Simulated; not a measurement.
# F6KVRb2, r2SCAN: a self-consistent calculation at fixed positions

Program: an electronic-structure code (development build), plane waves with its own PAW datasets. The cell is a known structure type with other elements put in, then strained and with its atoms displaced. It was generated, and needn't be a real material.

## Input

Lengths are in Å, energies in eV and positions fractional. Keys for the starting density, mixing and convergence are left out.

```yaml
crystal:
  lattice:
    - [0.016812, 4.605844, 4.651928]
    - [4.371051, 0.049613, 4.619127]
    - [4.321651, 4.523643, 0.099013]
  atoms:
    - { symbol: F, position: [0.782472, 0.225285, 0.210028] }
    - { symbol: F, position: [0.212418, 0.791105, 0.209409] }
    - { symbol: F, position: [0.220973, 0.766117, 0.777229] }
    - { symbol: F, position: [0.7803, 0.213844, 0.787414] }
    - { symbol: F, position: [0.219576, 0.209784, 0.793155] }
    - { symbol: F, position: [0.780413, 0.780095, 0.222401] }
    - { symbol: K, position: [0.486757, 0.504616, 0.514479] }
    - { symbol: V, position: [0.011181, 0.981904, 0.009316] }
    - { symbol: Rb, position: [0.250157, 0.251804, 0.244792] }
    - { symbol: Rb, position: [0.754442, 0.757376, 0.749497] }
kpoints:
  mp_grid: { grid: [4, 4, 4], shift: [0.0, 0.0, 0.5] }
magnetization:
  spin_polarized: false
scf:
  occupations: { method: gaussian, width: 0.0105 }
  lower_state_search: "off"
hamiltonian:
  pseudopotentials: { kind: paw }
  xc: r2scan
basis:
  ecutwfc: 500
```

## Result

- Free energy: -15886.4754 eV per cell, -1588.6475 eV per atom (its zero depends on the PAW datasets)
- Energy extrapolated to zero smearing: -15886.4735 eV per cell
- Valence electrons: 82
- k-points at the start of the run: 32
- Spin: not polarised

Electrons near each atom are the smooth valence density's integral over a sphere (radii in Å: F 0.96, K 1.40, V 1.40, Rb 1.40). The spheres may overlap, only waves up to 11 Å⁻¹ are summed, and the values aren't ionic charges.

| Atom | Electrons |
|---|---|
| F 1 | 6.74 |
| F 2 | 6.77 |
| F 3 | 6.76 |
| F 4 | 6.72 |
| F 5 | 6.73 |
| F 6 | 6.73 |
| K 7 | 7.94 |
| V 8 | 12.92 |
| Rb 9 | 7.44 |
| Rb 10 | 7.44 |

Long-wave Fourier components of the smooth valence density, as its integral over the cell times exp(-iG·r), in electrons:

| h k l | d, Å | Re | Im |
|---|---|---|---|
| 1 1 1 | 5.238 | 10.2 | 0.28 |
| 1 0 0 | 5.212 | 11.6 | -1.23 |
| 0 1 0 | 5.168 | 11.5 | 1.41 |
| 0 0 1 | 5.090 | 12.6 | 0.08 |
| 1 1 0 | 4.584 | 18.5 | 1.27 |
| 1 0 1 | 4.538 | 18.8 | -2.02 |
| 0 1 1 | 4.338 | 18.1 | -1.20 |
| 2 1 1 | 3.273 | 13.6 | -0.56 |
| 0 1 -1 | 3.179 | 13.6 | 0.63 |
| 1 2 1 | 3.175 | 12.7 | -1.04 |
| 1 -1 0 | 3.148 | 12.8 | -1.18 |
| 1 0 -1 | 3.127 | 12.9 | 0.69 |
| 1 1 2 | 3.124 | 13.0 | -3.40 |
| 2 2 1 | 2.779 | 0.41 | 0.13 |

This state isn't known to be the ground state.
